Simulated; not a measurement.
# C2Rb2Pd, HSE06: a self-consistent calculation at fixed positions

Program: an electronic-structure code (development build), plane waves with its own PAW datasets. The cell matches entry 1526412 of the Crystallography Open Database, at 1.041 times its volume per atom.

## Input

Lengths are in Å, energies in eV and positions fractional. Keys for the starting density, mixing and convergence are left out.

```yaml
crystal:
  lattice:
    - [2.714791, 4.702156, 0.0]
    - [-2.714791, 4.702156, 0.0]
    - [0.0, 0.0, 5.359358]
  atoms:
    - { symbol: C, position: [0.0, 0.0, 0.3809] }
    - { symbol: C, position: [0.0, 0.0, 0.6191] }
    - { symbol: Rb, position: [0.3333, 0.3334, 0.2775] }
    - { symbol: Rb, position: [0.6667, 0.6666, 0.7225] }
    - { symbol: Pd, position: [0.0, 0.0, 0.0] }
kpoints:
  mp_grid: { grid: [2, 2, 2], shift: [0, 0, 0] }
magnetization:
  spin_polarized: false
scf:
  occupations: { method: fermi_dirac }
hamiltonian:
  pseudopotentials: { kind: paw }
  xc: hse06
basis:
  ecutwfc: 420
```

## Result

The hybrid ran on the mesh above. Its free energy and density were then corrected to a 4×4×4 mesh, by adding the change that a PBE run showed between the two meshes.

- Free energy: -14016.8569 eV per cell, -2803.3714 eV per atom (its zero depends on the PAW datasets)
- Valence electrons: 44
- k-points at the start of the run: 6
- Spin: not polarised

Electrons near each atom are the smooth valence density's integral over a sphere (radii in Å: C 1.06, Rb 1.40, Pd 1.40). The spheres may overlap, only waves up to 11 Å⁻¹ are summed, and the values aren't ionic charges.

| Atom | Electrons |
|---|---|
| C 1 | 4.21 |
| C 2 | 4.21 |
| Rb 3 | 7.47 |
| Rb 4 | 7.47 |
| Pd 5 | 17.54 |

Long-wave Fourier components of the smooth valence density, as its integral over the cell times exp(-iG·r), in electrons:

| h k l | d, Å | Re | Im |
|---|---|---|---|
| 0 0 1 | 5.359 | 8.31 | 0.00 |
| 1 0 0 | 4.702 | 15.5 | 0.00 |
| 1 1 0 | 4.702 | 15.5 | 0.00 |
| 0 1 0 | 4.702 | 15.5 | 0.00 |
| 1 0 1 | 3.535 | 1.35 | 0.00 |
| 1 0 -1 | 3.535 | 18.5 | 0.00 |
| 1 1 1 | 3.535 | 18.5 | 0.00 |
| 1 1 -1 | 3.535 | 1.35 | 0.00 |
| 0 1 1 | 3.535 | 1.35 | 0.00 |
| 0 1 -1 | 3.535 | 18.6 | 0.00 |
| 2 1 0 | 2.715 | 21.9 | 0.00 |
| 1 2 0 | 2.715 | 21.9 | 0.00 |
| 1 -1 0 | 2.715 | 21.9 | 0.00 |
| 0 0 2 | 2.680 | 4.31 | 0.00 |

This state isn't known to be the ground state.
